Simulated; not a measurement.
# O7SrGa2B2, r2SCAN with spin-orbit coupling: a self-consistent calculation at fixed positions

Program: an electronic-structure code (development build), plane waves with its own PAW datasets. The cell is a known structure type with other elements put in, at an estimated volume. It was generated, and needn't be a real material.

## Input

Lengths are in Å, energies in eV and positions fractional. Keys for the starting density, mixing and convergence are left out.

```yaml
crystal:
  lattice:
    - [2.490591, 4.313824, 0.0]
    - [-2.490591, 4.313824, 0.0]
    - [0.0, -2.875879, 8.104362]
  atoms:
    - { symbol: O, position: [0.5, 0.4999, 0.4999] }
    - { symbol: O, position: [0.3205, 0.9572, 0.7927] }
    - { symbol: O, position: [0.515, 0.3205, 0.7927] }
    - { symbol: O, position: [0.9572, 0.515, 0.7927] }
    - { symbol: O, position: [0.485, 0.0428, 0.2073] }
    - { symbol: O, position: [0.0428, 0.6795, 0.2073] }
    - { symbol: O, position: [0.6795, 0.485, 0.2073] }
    - { symbol: Sr, position: [0.0, 0.0, 0.0] }
    - { symbol: Ga, position: [0.5704, 0.5703, 0.7111] }
    - { symbol: Ga, position: [0.4296, 0.4297, 0.2889] }
    - { symbol: B, position: [0.7353, 0.7352, 0.2058] }
    - { symbol: B, position: [0.2647, 0.2648, 0.7942] }
kpoints:
  mp_grid: { grid: [4, 4, 3], shift: [0.0, 0.0, 0.5] }
magnetization:
  noncollinear: true
  spin_orbit: true
scf:
  occupations: { method: gaussian, width: 0.0329 }
hamiltonian:
  pseudopotentials: { kind: paw_fr }
  xc: r2scan
basis:
  ecutwfc: 500
```

## Result

- Free energy: -15430.2656 eV per cell, -1285.8555 eV per atom (its zero depends on the PAW datasets)
- Energy extrapolated to zero smearing: -15430.2656 eV per cell
- Valence electrons: 84
- k-points at the start of the run: 26
- Spin: spinor wavefunctions, with every site's spin moment under 0.01 μB

Electrons near each atom are the smooth valence density's integral over a sphere (radii in Å: O 0.95, Sr 1.40, Ga 1.40, B 1.15). The spheres may overlap, only waves up to 11 Å⁻¹ are summed, and the values aren't ionic charges.

| Atom | Electrons |
|---|---|
| O 1 | 5.90 |
| O 2 | 5.95 |
| O 3 | 5.96 |
| O 4 | 5.96 |
| O 5 | 5.95 |
| O 6 | 5.96 |
| O 7 | 5.96 |
| Sr 8 | 8.01 |
| Ga 9 | 14.31 |
| Ga 10 | 14.32 |
| B 11 | 4.88 |
| B 12 | 4.88 |

Long-wave Fourier components of the smooth valence density, as the integral over the cell of the density times exp(-iG·r), in electrons:

| h k l | d, Å | Re | Im |
|---|---|---|---|
| 0 0 1 | 8.104 | 7.42 | 0.00 |
| 0 1 0 | 4.247 | -22.9 | 0.00 |
| 1 0 0 | 4.247 | -22.9 | 0.00 |
| 1 1 -1 | 4.247 | -22.9 | 0.00 |
| 0 1 -1 | 4.065 | 14.5 | 0.00 |
| 1 0 -1 | 4.065 | 14.5 | 0.00 |
| 1 1 0 | 4.065 | 14.5 | 0.00 |
| 0 0 2 | 4.052 | -36.3 | 0.01 |
| 0 1 1 | 3.518 | 13.3 | 0.01 |
| 1 0 1 | 3.518 | 13.3 | 0.00 |
| 1 1 -2 | 3.518 | 13.3 | 0.00 |
| 0 1 -2 | 3.227 | 11.2 | 0.00 |
| 1 0 -2 | 3.227 | 11.2 | 0.01 |
| 1 1 1 | 3.227 | 11.2 | -0.01 |

This state isn't known to be the ground state.
